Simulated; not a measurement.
# RhGa, PBE: a self-consistent calculation at fixed positions

Program: an electronic-structure code (development build), plane waves with its own PAW datasets. The cell is a known structure type with other elements put in, at an estimated volume. It was generated, and needn't be a real material.

## Input

Lengths are in Å, energies in eV and positions fractional. Keys for the starting density, mixing and convergence are left out.

```yaml
crystal:
  lattice:
    - [2.999158, 0.0, 0.0]
    - [0.0, 2.999158, 0.0]
    - [0.0, 0.0, 2.999158]
  atoms:
    - { symbol: Rh, position: [0.5, 0.5, 0.5] }
    - { symbol: Ga, position: [0.0, 0.0, 0.0] }
kpoints:
  mp_grid: { grid: [6, 6, 6], shift: [0.5, 0.5, 0.5] }
magnetization:
  spin_polarized: false
scf:
  occupations: { method: methfessel_paxton, width: 0.2208 }
  lower_state_search: "off"
hamiltonian:
  pseudopotentials: { kind: paw }
  xc: pbe
basis:
  ecutwfc: 420
```

## Result

- Free energy: -10187.1962 eV per cell, -5093.5981 eV per atom (its zero depends on the PAW datasets)
- Energy extrapolated to zero smearing: -10187.1959 eV per cell
- Valence electrons: 30
- k-points at the start of the run: 10
- Spin: not polarised

Electrons near each atom are the smooth valence density's integral over a sphere (radii in Å: Rh 1.40, Ga 1.40). The spheres may overlap, only waves up to 11 Å⁻¹ are summed, and the values aren't ionic charges.

| Atom | Electrons |
|---|---|
| Rh 1 | 16.56 |
| Ga 2 | 12.46 |

Long-wave Fourier components of the smooth valence density, as its integral over the cell times exp(-iG·r), in electrons:

| h k l | d, Å | Re | Im |
|---|---|---|---|
| 0 0 1 | 2.999 | -1.66 | 0.00 |
| 0 1 0 | 2.999 | -1.66 | 0.00 |
| 1 0 0 | 2.999 | -1.66 | 0.00 |
| 0 1 1 | 2.121 | 14.5 | 0.00 |
| 0 1 -1 | 2.121 | 14.5 | 0.00 |
| 1 0 1 | 2.121 | 14.5 | 0.00 |
| 1 0 -1 | 2.121 | 14.5 | 0.00 |
| 1 1 0 | 2.121 | 14.5 | 0.00 |
| 1 -1 0 | 2.121 | 14.5 | 0.00 |
| 1 1 1 | 1.732 | 0.96 | 0.00 |
| 1 1 -1 | 1.732 | 0.96 | 0.00 |
| 1 -1 1 | 1.732 | 0.96 | 0.00 |
| 1 -1 -1 | 1.732 | 0.96 | 0.00 |
| 0 0 2 | 1.500 | 9.14 | 0.00 |

This state isn't known to be the ground state.
